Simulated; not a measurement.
# BN, r2SCAN: a self-consistent calculation at fixed positions

Program: an electronic-structure code (development build), plane waves with its own PAW datasets. The system is an isolated atom, molecule or cluster in a periodic box.

## Input

Lengths are in Å, energies in eV and positions fractional. Keys for the starting density, mixing and convergence are left out.

```yaml
crystal:
  lattice:
    - [10.68518, 0.0, 0.0]
    - [0.0, 10.68518, 0.0]
    - [0.0, 0.0, 10.68518]
  atoms:
    - { symbol: B, position: [0.5, 0.5, 0.42451632], spin: 1.0 }
    - { symbol: "N", position: [0.5, 0.5, 0.57548368], spin: 1.0 }
kpoints:
  mp_grid: { grid: [1, 1, 1], shift: [0.0, 0.0, 0.0] }
magnetization:
  spin_polarized: true
scf:
  occupations: { method: fermi_dirac }
hamiltonian:
  pseudopotentials: { kind: paw }
  xc: r2scan
basis:
  ecutwfc: 500
```

## Result

- Free energy: -533.9800 eV per cell, -266.9900 eV per atom (its zero depends on the PAW datasets)
- Energy extrapolated to zero smearing: -533.9792 eV per cell
- Valence electrons: 8
- k-points at the start of the run: 1 (the crystal's symmetry wasn't imposed)
- Spin: collinear
- Total spin moment of the cell: about 2.0 μB

Electrons near each atom are the smooth valence density's integral over a sphere (radii in Å: B 1.15, N 1.02). The spheres may overlap, only waves up to 11 Å⁻¹ are summed, and the values aren't ionic charges. The spin moments are the program's own, from other spheres that don't overlap.

| Atom | Electrons | Spin moment, μB |
|---|---|---|
| B 1 | 2.28 | 0.23 |
| N 2 | 4.40 | 0.72 |

Long-wave Fourier components of the smooth valence density, as its integral over the cell times exp(-iG·r), in electrons:

| h k l | d, Å | Re | Im |
|---|---|---|---|
| 0 0 1 | 10.685 | -6.75 | 1.16 |
| 0 1 0 | 10.685 | -7.59 | 0.00 |
| 1 0 0 | 10.685 | -7.59 | 0.00 |
| 0 1 1 | 7.556 | 6.42 | -1.15 |
| 0 1 -1 | 7.556 | 6.42 | 1.15 |
| 1 0 1 | 7.556 | 6.42 | -1.15 |
| 1 0 -1 | 7.556 | 6.42 | 1.15 |
| 1 1 0 | 7.556 | 7.29 | 0.00 |
| 1 -1 0 | 7.556 | 7.15 | 0.00 |
| 1 1 1 | 6.169 | -6.17 | 1.13 |
| 1 1 -1 | 6.169 | -6.17 | -1.13 |
| 1 -1 1 | 6.169 | -6.04 | 1.12 |
| 1 -1 -1 | 6.169 | -6.04 | -1.13 |
| 0 0 2 | 5.343 | 3.81 | -2.04 |

This state isn't known to be the ground state.
